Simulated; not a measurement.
# Cl2Ba2H2, RPBE with spin-orbit coupling: a self-consistent calculation at fixed positions

Program: an electronic-structure code (development build), plane waves with its own PAW datasets. The cell is strained, with displaced atoms. It was generated, and needn't be a real material.

## Input

Lengths are in Å, energies in eV and positions fractional. Keys for the starting density, mixing and convergence are left out.

```yaml
crystal:
  lattice:
    - [4.338906, -0.06085, 0.063419]
    - [-0.06085, 4.452129, 0.017705]
    - [0.104467, 0.029165, 7.445401]
  atoms:
    - { symbol: Cl, position: [0.261625, 0.253985, 0.644639] }
    - { symbol: Cl, position: [0.753051, 0.73706, 0.343868] }
    - { symbol: Ba, position: [0.254735, 0.276891, 0.217879] }
    - { symbol: Ba, position: [0.726007, 0.742634, 0.79576] }
    - { symbol: H, position: [0.769896, 0.260629, 0.006217] }
    - { symbol: H, position: [0.270686, 0.750407, 0.995577] }
kpoints:
  mp_grid: { grid: [4, 4, 3], shift: [0.5, 0.0, 0.0] }
magnetization:
  noncollinear: true
  spin_orbit: true
scf:
  occupations: { method: fermi_dirac, width: 0.0416 }
hamiltonian:
  pseudopotentials: { kind: paw_fr }
  xc: rpbe
basis:
  ecutwfc: 420
```

## Result

- Free energy: -14135.6354 eV per cell, -2355.9392 eV per atom (its zero depends on the PAW datasets)
- Energy extrapolated to zero smearing: -14135.6354 eV per cell
- Valence electrons: 36
- k-points at the start of the run: 24
- Spin: spinor wavefunctions, with every site's spin moment under 0.01 μB

Electrons near each atom are the smooth valence density's integral over a sphere (radii in Å: Cl 1.28, Ba 1.40, H 0.66). The spheres may overlap, only waves up to 11 Å⁻¹ are summed, and the values aren't ionic charges.

| Atom | Electrons |
|---|---|
| Cl 1 | 6.25 |
| Cl 2 | 6.26 |
| Ba 3 | 7.35 |
| Ba 4 | 7.35 |
| H 5 | 0.65 |
| H 6 | 0.66 |

Long-wave Fourier components of the smooth valence density, as its integral over the cell times exp(-iG·r), in electrons:

| h k l | d, Å | Re | Im |
|---|---|---|---|
| 0 0 1 | 7.443 | -1.40 | -0.45 |
| 0 1 0 | 4.451 | -1.88 | 0.05 |
| 1 0 0 | 4.336 | -1.30 | -0.05 |
| 0 1 1 | 3.834 | -1.99 | 1.54 |
| 0 1 -1 | 3.806 | 1.95 | -0.12 |
| 1 0 1 | 3.795 | -1.90 | -0.25 |
| 0 0 2 | 3.721 | -9.29 | 0.48 |
| 1 0 -1 | 3.701 | 1.64 | 1.52 |
| 1 -1 0 | 3.150 | 13.3 | 0.49 |
| 1 1 0 | 3.063 | -12.7 | -0.13 |
| 1 -1 1 | 2.917 | -4.15 | 0.46 |
| 1 -1 -1 | 2.885 | -4.02 | 0.80 |
| 0 1 2 | 2.867 | -8.63 | -0.28 |
| 1 0 2 | 2.865 | -8.58 | -0.12 |

This state isn't known to be the ground state.
